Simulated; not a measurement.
# Na2Cr2S4, r2SCAN +U: a self-consistent calculation at fixed positions

Program: an electronic-structure code (development build), plane waves with its own PAW datasets. The cell matches entry 9012109 of the Crystallography Open Database, at 0.997 times its volume per atom.

## Input

Lengths are in Å, energies in eV and positions fractional. Keys for the starting density, mixing and convergence are left out.

```yaml
crystal:
  lattice:
    - [1.77546341, 1.02506738, 6.49098113]
    - [-1.77546341, 1.02506738, 6.49098113]
    - [0.0, -4.10024952, 12.98196227]
  atoms:
    - { symbol: Na, position: [0.5, 0.5, 0.25] }
    - { symbol: Na, position: [0.5, 0.5, 0.75] }
    - { symbol: Cr, position: [0.0, 0.0, 0.0] }
    - { symbol: Cr, position: [0.0, 0.0, 0.5] }
    - { symbol: S, position: [0.2662, 0.2662, 0.1331] }
    - { symbol: S, position: [0.2662, 0.2662, 0.6331] }
    - { symbol: S, position: [0.7338, 0.7338, 0.3669] }
    - { symbol: S, position: [0.7338, 0.7338, 0.8669] }
kpoints:
  mp_grid: { grid: [6, 6, 3], shift: [0.5, 0.5, 0.5] }
magnetization:
  spin_polarized: true
scf:
  occupations: { method: fermi_dirac }
hamiltonian:
  pseudopotentials: { kind: paw }
  xc: r2scan
  hubbard:
    projectors: all-electron-ortho-atomic
    sites: [{ species: Cr, l: d, u: 2.94, j: 0.56 }]
basis:
  ecutwfc: 500
```

## Result

- Free energy: -13373.7209 eV per cell, -1671.7151 eV per atom (its zero depends on the PAW datasets)
- Energy extrapolated to zero smearing: -13373.7209 eV per cell
- Valence electrons: 70
- k-points at the start of the run: 33
- Spin: collinear
- Total spin moment of the cell: about 6.0 μB

Electrons near each atom are the smooth valence density's integral over a sphere (radii in Å: Na 1.40, Cr 1.40, S 1.32). The spheres may overlap, only waves up to 11 Å⁻¹ are summed, and the values aren't ionic charges. The spin moments are the program's own, from other spheres that don't overlap.

| Atom | Electrons | Spin moment, μB |
|---|---|---|
| Na 1 | 8.32 | 0.00 |
| Na 2 | 8.32 | 0.00 |
| Cr 3 | 13.28 | 2.83 |
| Cr 4 | 13.28 | 2.83 |
| S 5 | 5.49 | -0.07 |
| S 6 | 5.49 | -0.07 |
| S 7 | 5.49 | -0.07 |
| S 8 | 5.49 | -0.07 |

Long-wave Fourier components of the smooth valence density, as its integral over the cell times exp(-iG·r), in electrons:

| h k l | d, Å | Re | Im |
|---|---|---|---|
| 1 1 2 | 6.491 | 14.9 | 0.00 |
| 2 2 4 | 3.245 | 23.2 | 0.00 |
| 0 1 0 | 3.038 | 4.28 | 0.00 |
| 1 0 0 | 3.038 | 4.28 | 0.00 |
| 0 0 2 | 3.038 | 4.28 | 0.00 |
| 1 1 0 | 2.932 | 21.4 | 0.00 |
| 0 1 2 | 2.932 | 21.4 | 0.00 |
| 1 0 2 | 2.932 | 21.4 | 0.00 |
| 2 1 2 | 2.600 | 36.6 | 0.00 |
| 1 2 2 | 2.600 | 36.6 | 0.00 |
| 1 1 4 | 2.600 | 36.6 | 0.00 |
| 2 2 2 | 2.413 | 0.62 | 0.00 |
| 2 1 4 | 2.413 | 0.62 | 0.00 |
| 1 2 4 | 2.413 | 0.62 | 0.00 |

This state isn't known to be the ground state.
